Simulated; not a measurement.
# AgCr2Sm, r2SCAN: a self-consistent calculation at fixed positions

Program: an electronic-structure code (development build), plane waves with its own PAW datasets. The cell is a known structure type with other elements put in, then strained and with its atoms displaced. It was generated, and needn't be a real material.

## Input

Lengths are in Å, energies in eV and positions fractional. Keys for the starting density, mixing and convergence are left out.

```yaml
crystal:
  lattice:
    - [0.004483, 3.450018, 3.465062]
    - [3.535395, -0.024206, 3.493751]
    - [3.505296, 3.448608, 0.005893]
  atoms:
    - { symbol: Ag, position: [0.991595, 0.017809, 0.983919] }
    - { symbol: Cr, position: [0.231764, 0.271921, 0.224061] }
    - { symbol: Cr, position: [0.742901, 0.741907, 0.774593] }
    - { symbol: Sm, position: [0.510469, 0.487029, 0.464432] }
kpoints:
  mp_grid: { grid: [5, 5, 5], shift: [0.5, 0.0, 0.5] }
magnetization:
  spin_polarized: false
scf:
  occupations: { method: fermi_dirac }
  lower_state_search: standard
hamiltonian:
  pseudopotentials: { kind: paw }
  xc: r2scan
basis:
  ecutwfc: 500
```

## Result

- Free energy: -22616.5317 eV per cell, -5654.1329 eV per atom (its zero depends on the PAW datasets)
- Energy extrapolated to zero smearing: -22616.3201 eV per cell
- Valence electrons: 63
- k-points at the start of the run: 63
- Spin: not polarised

Electrons near each atom are the smooth valence density's integral over a sphere (radii in Å: Ag 1.40, Cr 1.40, Sm 1.40). The spheres may overlap, only waves up to 11 Å⁻¹ are summed, and the values aren't ionic charges.

| Atom | Electrons |
|---|---|
| Ag 1 | 18.04 |
| Cr 2 | 12.93 |
| Cr 3 | 12.94 |
| Sm 4 | 13.80 |

Long-wave Fourier components of the smooth valence density, as its integral over the cell times exp(-iG·r), in electrons:

| h k l | d, Å | Re | Im |
|---|---|---|---|
| 0 1 0 | 4.056 | 1.87 | -2.49 |
| 1 1 1 | 4.019 | 2.14 | -2.07 |
| 1 0 0 | 4.012 | 4.84 | 1.59 |
| 0 0 1 | 4.010 | 7.78 | -0.91 |
| 0 1 1 | 3.518 | 3.00 | 3.66 |
| 1 1 0 | 3.476 | 3.38 | -1.41 |
| 1 0 1 | 3.461 | 3.50 | 2.00 |
| 1 2 1 | 2.485 | 33.5 | 1.42 |
| 1 -1 0 | 2.476 | 33.3 | 2.68 |
| 0 1 -1 | 2.461 | 32.7 | -3.97 |
| 1 0 -1 | 2.461 | 33.0 | -1.30 |
| 1 1 2 | 2.458 | 32.1 | 5.29 |
| 2 1 1 | 2.445 | 32.9 | 4.06 |
| 0 2 1 | 2.127 | 4.17 | -3.27 |

This state isn't known to be the ground state.
